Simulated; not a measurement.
# Cu2Si2Ca, a composed functional: a self-consistent calculation at fixed positions

Program: an electronic-structure code (development build), plane waves with its own PAW datasets. The cell is a known structure type with other elements put in, then strained and with its atoms displaced. It was generated, and needn't be a real material.

## Input

Lengths are in Å, energies in eV and positions fractional. Keys for the starting density, mixing and convergence are left out.

```yaml
crystal:
  lattice:
    - [-0.054632, 4.262306, -0.031813]
    - [4.114758, -0.054632, -0.161817]
    - [2.222702, 2.141709, -5.088624]
  atoms:
    - { symbol: Cu, position: [0.777377, 0.263587, 0.496109] }
    - { symbol: Cu, position: [0.244163, 0.743283, 0.495216] }
    - { symbol: Si, position: [0.378058, 0.375454, 0.240917] }
    - { symbol: Si, position: [0.607437, 0.626637, 0.751387] }
    - { symbol: Ca, position: [0.998139, 0.99631, 0.996148] }
kpoints:
  mp_grid: { grid: [5, 5, 4], shift: [0.0, 0.5, 0.0] }
magnetization:
  spin_polarized: false
scf:
  occupations: { method: methfessel_paxton, width: 0.2843 }
  lower_state_search: "off"
hamiltonian:
  pseudopotentials: { kind: paw }
  xc: { exchange: { slater: 0.35, b88: 0.65 }, correlation: vwn5 }
basis:
  ecutwfc: 420
```

## Result

- Free energy: -16350.2561 eV per cell, -3270.0512 eV per atom (its zero depends on the PAW datasets)
- Energy extrapolated to zero smearing: -16350.2583 eV per cell
- Valence electrons: 56
- k-points at the start of the run: 51
- Spin: not polarised

Electrons near each atom are the smooth valence density's integral over a sphere (radii in Å: Cu 1.40, Si 1.40, Ca 1.40). The spheres may overlap, only waves up to 11 Å⁻¹ are summed, and the values aren't ionic charges.

| Atom | Electrons |
|---|---|
| Cu 1 | 18.70 |
| Cu 2 | 18.70 |
| Si 3 | 3.47 |
| Si 4 | 3.44 |
| Ca 5 | 8.46 |

Long-wave Fourier components of the smooth valence density, as its integral over the cell times exp(-iG·r), in electrons:

| h k l | d, Å | Re | Im |
|---|---|---|---|
| 0 0 1 | 4.980 | -26.3 | -0.74 |
| 1 0 1 | 3.941 | 0.69 | 0.20 |
| 0 1 1 | 3.904 | 6.10 | 0.29 |
| 1 0 0 | 3.894 | 7.23 | -0.28 |
| 0 1 0 | 3.695 | 2.04 | 0.21 |
| 1 -1 0 | 2.997 | -21.4 | 1.41 |
| 1 1 1 | 2.917 | -20.9 | 2.23 |
| 0 1 2 | 2.686 | 4.16 | 0.34 |
| 1 0 2 | 2.640 | 8.99 | 0.36 |
| 1 -1 -1 | 2.621 | 32.3 | -2.18 |
| 1 0 -1 | 2.598 | 2.99 | 0.23 |
| 1 1 2 | 2.594 | 31.6 | -0.53 |
| 1 -1 1 | 2.518 | 31.3 | -0.45 |
| 0 0 2 | 2.490 | 30.0 | 1.62 |

This state isn't known to be the ground state.
